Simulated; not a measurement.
# PrMn2Si2, r2SCAN: a self-consistent calculation at fixed positions

Program: an electronic-structure code (development build), plane waves with its own PAW datasets. The cell matches entry 1008545 of the Crystallography Open Database, at 1.037 times its volume per atom.

## Input

Lengths are in Å, energies in eV and positions fractional. Keys for the starting density, mixing and convergence are left out.

```yaml
crystal:
  lattice:
    - [-2.03408791, 2.03408791, 5.34005016]
    - [2.03408791, -2.03408791, 5.34005016]
    - [2.03408791, 2.03408791, -5.34005016]
  atoms:
    - { symbol: Pr, position: [0.0, 0.0, 0.0], spin: 2.0 }
    - { symbol: Mn, position: [0.75, 0.25, 0.5], spin: -4.5 }
    - { symbol: Mn, position: [0.25, 0.75, 0.5], spin: 4.5 }
    - { symbol: Si, position: [0.3807, 0.3807, 0.0], spin: 0.0 }
    - { symbol: Si, position: [0.6193, 0.6193, 0.0], spin: 0.0 }
kpoints:
  mp_grid: { grid: [5, 5, 6], shift: [0.0, 0.0, 0.5] }
magnetization:
  spin_polarized: true
scf:
  occupations: { method: fermi_dirac }
hamiltonian:
  pseudopotentials: { kind: paw }
  xc: r2scan
basis:
  ecutwfc: 500
```

## Result

- Free energy: -16037.9900 eV per cell, -3207.5980 eV per atom (its zero depends on the PAW datasets)
- Energy extrapolated to zero smearing: -16037.9338 eV per cell
- Valence electrons: 51
- k-points at the start of the run: 75 (the crystal's symmetry wasn't imposed)
- Spin: collinear
- Total spin moment of the cell: about 2.3 μB

Electrons near each atom are the smooth valence density's integral over a sphere (radii in Å: Pr 1.40, Mn 1.40, Si 1.40). The spheres may overlap, only waves up to 11 Å⁻¹ are summed, and the values aren't ionic charges. The spin moments are the program's own, from other spheres that don't overlap.

| Atom | Electrons | Spin moment, μB |
|---|---|---|
| Pr 1 | 10.45 | 2.14 |
| Mn 2 | 14.49 | -3.39 |
| Mn 3 | 14.49 | 3.39 |
| Si 4 | 3.63 | -0.01 |
| Si 5 | 3.63 | -0.01 |

Long-wave Fourier components of the smooth valence density, as its integral over the cell times exp(-iG·r), in electrons:

| h k l | d, Å | Re | Im |
|---|---|---|---|
| 1 1 -1 | 5.340 | -16.3 | 0.00 |
| 0 1 0 | 3.802 | 4.72 | 0.00 |
| 0 1 -1 | 3.802 | 4.73 | 0.00 |
| 1 0 0 | 3.802 | 4.73 | 0.00 |
| 1 0 -1 | 3.802 | 4.72 | 0.00 |
| 0 0 1 | 2.877 | -13.0 | 0.00 |
| 1 -1 0 | 2.877 | -13.0 | 0.00 |
| 1 2 -2 | 2.679 | 5.70 | 0.01 |
| 1 2 -1 | 2.679 | 5.70 | 0.00 |
| 2 1 -2 | 2.679 | 5.70 | 0.00 |
| 2 1 -1 | 2.679 | 5.70 | 0.01 |
| 2 2 -2 | 2.670 | 22.2 | 0.00 |
| 0 2 -1 | 2.533 | 22.7 | 0.00 |
| 1 1 0 | 2.533 | 22.7 | 0.00 |

This state isn't known to be the ground state. An open f shell has many self-consistent states, and a run often ends in a higher one.
